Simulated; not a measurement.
# Ru2Zr2, a composed functional: a self-consistent calculation at fixed positions

Program: an electronic-structure code (development build), plane waves with its own PAW datasets. The cell is a slab in vacuum. It was generated, and needn't be a real material.

## Input

Lengths are in Å, energies in eV and positions fractional. Keys for the starting density, mixing and convergence are left out.

```yaml
crystal:
  lattice:
    - [7.173221, 0.0, 0.0]
    - [0.119828, -3.443949, 0.0]
    - [0.0, 0.0, 15.090516]
  atoms:
    - { symbol: Ru, position: [0.13299, 0.957296, 0.025425] }
    - { symbol: Ru, position: [0.491528, 0.009114, 0.106866] }
    - { symbol: Zr, position: [0.826266, 0.483045, 0.07186] }
    - { symbol: Zr, position: [0.202524, 0.575323, 0.170494] }
kpoints:
  mp_grid: { grid: [3, 5, 1], shift: [0.0, 0.0, 0.0] }
magnetization:
  spin_polarized: false
scf:
  occupations: { method: gaussian, width: 0.0838 }
  lower_state_search: "off"
hamiltonian:
  pseudopotentials: { kind: paw }
  xc: { exchange: { b88: 0.12, slater: 0.88 }, correlation: lda }
basis:
  ecutwfc: 420
```

## Result

- Free energy: -19748.2187 eV per cell, -4937.0547 eV per atom (its zero depends on the PAW datasets)
- Energy extrapolated to zero smearing: -19748.2004 eV per cell
- Valence electrons: 56
- k-points at the start of the run: 8
- Spin: not polarised

Electrons near each atom are the smooth valence density's integral over a sphere (radii in Å: Ru 1.40, Zr 1.40). The spheres may overlap, only waves up to 11 Å⁻¹ are summed, and the values aren't ionic charges.

| Atom | Electrons |
|---|---|
| Ru 1 | 14.90 |
| Ru 2 | 14.82 |
| Zr 3 | 9.83 |
| Zr 4 | 9.99 |

Long-wave Fourier components of the smooth valence density, as its integral over the cell times exp(-iG·r), in electrons:

| h k l | d, Å | Re | Im |
|---|---|---|---|
| 0 0 1 | 15.091 | 43.7 | -27.4 |
| 0 0 2 | 7.545 | 18.1 | -36.1 |
| 1 0 0 | 7.169 | 2.90 | -12.2 |
| 1 0 1 | 6.475 | -2.71 | -4.90 |
| 1 0 -1 | 6.475 | 10.4 | -10.6 |
| 1 0 2 | 5.197 | 1.84 | 4.48 |
| 1 0 -2 | 5.197 | 11.7 | -4.62 |
| 0 0 3 | 5.030 | -1.14 | -26.4 |
| 1 0 3 | 4.118 | 13.2 | 4.94 |
| 1 0 -3 | 4.118 | 8.45 | -2.04 |
| 0 0 4 | 3.773 | -6.21 | -12.6 |
| 2 0 0 | 3.584 | 0.40 | -7.99 |
| 2 0 1 | 3.487 | -0.54 | -6.52 |
| 2 0 -1 | 3.487 | 3.31 | -6.68 |

This state isn't known to be the ground state.
